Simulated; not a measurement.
# Ti2Gd2Si2, a composed functional: a self-consistent calculation at fixed positions

Program: an electronic-structure code (development build), plane waves with its own PAW datasets. The cell is a slab in vacuum. It was generated, and needn't be a real material.

## Input

Lengths are in Å, energies in eV and positions fractional. Keys for the starting density, mixing and convergence are left out.

```yaml
crystal:
  lattice:
    - [7.879075, 0.0, 0.0]
    - [-0.088008, -9.228555, 0.0]
    - [0.0, 0.0, 11.66068]
  atoms:
    - { symbol: Ti, position: [0.991124, 0.147735, 0.03013] }
    - { symbol: Ti, position: [0.995291, 0.450154, 0.12969] }
    - { symbol: Gd, position: [0.669327, 0.014407, 0.096367] }
    - { symbol: Gd, position: [0.371416, 0.609443, 0.053197] }
    - { symbol: Si, position: [0.247952, 0.976983, 0.115723] }
    - { symbol: Si, position: [0.725976, 0.620984, 0.040098] }
kpoints:
  mp_grid: { grid: [3, 2, 1], shift: [0.5, 0.0, 0.0] }
magnetization:
  spin_polarized: false
scf:
  occupations: { method: gaussian, width: 0.203 }
  lower_state_search: "off"
hamiltonian:
  pseudopotentials: { kind: paw }
  xc: { exchange: { rpbe: 0.89, pbe: 0.11 }, correlation: pbe }
basis:
  ecutwfc: 420
```

## Result

- Free energy: -24942.4439 eV per cell, -4157.0740 eV per atom (its zero depends on the PAW datasets)
- Energy extrapolated to zero smearing: -24941.6313 eV per cell
- Valence electrons: 68
- k-points at the start of the run: 4
- Spin: not polarised

Electrons near each atom are the smooth valence density's integral over a sphere (radii in Å: Ti 1.40, Gd 1.40, Si 1.40). The spheres may overlap, only waves up to 11 Å⁻¹ are summed, and the values aren't ionic charges.

| Atom | Electrons |
|---|---|
| Ti 1 | 10.54 |
| Ti 2 | 10.42 |
| Gd 3 | 15.78 |
| Gd 4 | 15.78 |
| Si 5 | 2.81 |
| Si 6 | 2.91 |

Long-wave Fourier components of the smooth valence density, as its integral over the cell times exp(-iG·r), in electrons:

| h k l | d, Å | Re | Im |
|---|---|---|---|
| 0 0 1 | 11.661 | 55.9 | -29.4 |
| 0 1 0 | 9.229 | 0.77 | -0.28 |
| 1 0 0 | 7.879 | 2.45 | 3.41 |
| 0 1 1 | 7.237 | 0.08 | -0.25 |
| 0 1 -1 | 7.237 | 1.48 | 0.72 |
| 1 0 1 | 6.528 | 3.79 | 0.38 |
| 1 0 -1 | 6.528 | -2.03 | 3.93 |
| 1 -1 0 | 6.021 | -9.34 | 33.8 |
| 1 1 0 | 5.964 | 4.54 | -1.47 |
| 0 0 2 | 5.830 | 29.2 | -42.1 |
| 1 -1 1 | 5.349 | 7.99 | 39.5 |
| 1 -1 -1 | 5.349 | -18.0 | 20.2 |
| 1 1 1 | 5.310 | 9.07 | 2.52 |
| 1 1 -1 | 5.310 | 5.61 | -5.57 |

This state isn't known to be the ground state.
